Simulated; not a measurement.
# Gd2Mg6, PBE: a self-consistent calculation at fixed positions

Program: an electronic-structure code (development build), plane waves with its own PAW datasets. The cell matches entry 1523327 of the Crystallography Open Database, at 0.984 times its volume per atom.

## Input

Lengths are in Å, energies in eV and positions fractional. Keys for the starting density, mixing and convergence are left out.

```yaml
crystal:
  lattice:
    - [3.63500398, 7.27000797, 3.63500398]
    - [3.63500398, 0.0, 3.63500398]
    - [-3.63500398, 0.0, 3.63500398]
  atoms:
    - { symbol: Gd, position: [0.0, 0.0, 0.0], spin: 7.0 }
    - { symbol: Gd, position: [0.5, 0.0, 0.5], spin: -7.0 }
    - { symbol: Mg, position: [0.0, 0.5, 0.5] }
    - { symbol: Mg, position: [0.5, 0.5, 0.0] }
    - { symbol: Mg, position: [0.25, 0.25, 0.0] }
    - { symbol: Mg, position: [0.75, 0.25, 0.5] }
    - { symbol: Mg, position: [0.25, 0.75, 0.5] }
    - { symbol: Mg, position: [0.75, 0.75, 0.0] }
kpoints:
  mp_grid: { grid: [3, 4, 4], shift: [0.5, 0.5, 0.0] }
magnetization:
  spin_polarized: true
scf:
  occupations: { method: fermi_dirac, width: 0.0151 }
hamiltonian:
  pseudopotentials: { kind: paw }
  xc: pbe
basis:
  ecutwfc: 420
```

## Result

- Free energy: -30207.9757 eV per cell, -3775.9970 eV per atom (its zero depends on the PAW datasets)
- Energy extrapolated to zero smearing: -30207.9728 eV per cell
- Valence electrons: 96
- k-points at the start of the run: 18
- Spin: collinear
- Total spin moment of the cell: about 0.0 μB

Electrons near each atom are the smooth valence density's integral over a sphere (radii in Å: Gd 1.40, Mg 1.40). The spheres may overlap, only waves up to 11 Å⁻¹ are summed, and the values aren't ionic charges. The spin moments are the program's own, from other spheres that don't overlap.

| Atom | Electrons | Spin moment, μB |
|---|---|---|
| Gd 1 | 15.78 | 7.10 |
| Gd 2 | 15.78 | -7.10 |
| Mg 3 | 8.90 | 0.00 |
| Mg 4 | 8.90 | 0.00 |
| Mg 5 | 8.97 | 0.01 |
| Mg 6 | 8.97 | -0.01 |
| Mg 7 | 8.97 | -0.01 |
| Mg 8 | 8.97 | 0.01 |

Long-wave Fourier components of the smooth valence density, as its integral over the cell times exp(-iG·r), in electrons:

| h k l | d, Å | Re | Im |
|---|---|---|---|
| 2 1 0 | 4.197 | 9.92 | 0.00 |
| 0 1 0 | 4.197 | 9.94 | 0.00 |
| 1 0 1 | 4.197 | 9.97 | 0.00 |
| 1 0 -1 | 4.197 | 9.97 | 0.00 |
| 2 0 0 | 3.635 | 8.59 | 0.00 |
| 1 1 1 | 3.635 | 8.56 | 0.00 |
| 1 1 -1 | 3.635 | 8.56 | 0.00 |
| 1 -1 1 | 2.570 | 57.3 | 0.00 |
| 1 -1 -1 | 2.570 | 57.3 | 0.00 |
| 3 1 1 | 2.570 | 57.3 | 0.00 |
| 3 1 -1 | 2.570 | 57.3 | 0.00 |
| 0 0 2 | 2.570 | 57.3 | 0.00 |
| 2 2 0 | 2.570 | 57.3 | 0.00 |
| 2 -1 0 | 2.192 | 2.87 | 0.00 |

This state isn't known to be the ground state.
